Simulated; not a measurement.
# IAlO2Br2, r2SCAN: a self-consistent calculation at fixed positions

Program: an electronic-structure code (development build), plane waves with its own PAW datasets. The cell is a crystal's, with a point defect. It was generated, and needn't be a real material.

## Input

Lengths are in Å, energies in eV and positions fractional. Keys for the starting density, mixing and convergence are left out.

```yaml
crystal:
  lattice:
    - [3.887708, -0.021381, 0.01717]
    - [-0.019068, 3.391004, 0.012031]
    - [0.036677, 0.028815, 8.177673]
  atoms:
    - { symbol: I, position: [0.00391, 0.490797, 0.107659] }
    - { symbol: Al, position: [0.531071, 0.984216, 0.886842] }
    - { symbol: O, position: [0.997611, 0.024035, 0.982756] }
    - { symbol: O, position: [0.504987, 0.526374, 0.019589] }
    - { symbol: Br, position: [0.008615, 0.995738, 0.340004] }
    - { symbol: Br, position: [0.524886, 0.520433, 0.6643] }
kpoints:
  mp_grid: { grid: [5, 5, 3], shift: [0.0, 0.5, 0.0] }
magnetization:
  spin_polarized: false
scf:
  occupations: { method: gaussian, width: 0.1465 }
  lower_state_search: "off"
hamiltonian:
  pseudopotentials: { kind: paw }
  xc: r2scan
basis:
  ecutwfc: 500
```

## Result

- Free energy: -14786.2807 eV per cell, -2464.3801 eV per atom (its zero depends on the PAW datasets)
- Energy extrapolated to zero smearing: -14786.2745 eV per cell
- Valence electrons: 46
- k-points at the start of the run: 38
- Spin: not polarised

Electrons near each atom are the smooth valence density's integral over a sphere (radii in Å: I 1.40, Al 1.40, O 0.95, Br 1.40). The spheres may overlap, only waves up to 11 Å⁻¹ are summed, and the values aren't ionic charges.

| Atom | Electrons |
|---|---|
| I 1 | 15.82 |
| Al 2 | 2.55 |
| O 3 | 5.93 |
| O 4 | 5.88 |
| Br 5 | 6.30 |
| Br 6 | 6.16 |

Long-wave Fourier components of the smooth valence density, as its integral over the cell times exp(-iG·r), in electrons:

| h k l | d, Å | Re | Im |
|---|---|---|---|
| 0 0 1 | 8.177 | 18.7 | -8.27 |
| 0 0 2 | 4.089 | 8.78 | -10.9 |
| 1 0 0 | 3.887 | 11.2 | 0.55 |
| 1 0 1 | 3.523 | 7.20 | -12.7 |
| 1 0 -1 | 3.499 | 8.98 | 12.5 |
| 0 1 0 | 3.391 | -10.6 | 0.12 |
| 0 1 1 | 3.140 | -8.47 | 1.98 |
| 0 1 -1 | 3.124 | -7.38 | -3.09 |
| 1 0 2 | 2.830 | 2.39 | -3.10 |
| 1 0 -2 | 2.805 | 1.98 | 3.15 |
| 0 0 3 | 2.726 | 8.44 | -8.31 |
| 0 1 2 | 2.619 | -1.80 | 14.3 |
| 0 1 -2 | 2.601 | -1.72 | -14.4 |
| 1 -1 0 | 2.570 | 3.15 | 1.79 |

This state isn't known to be the ground state.
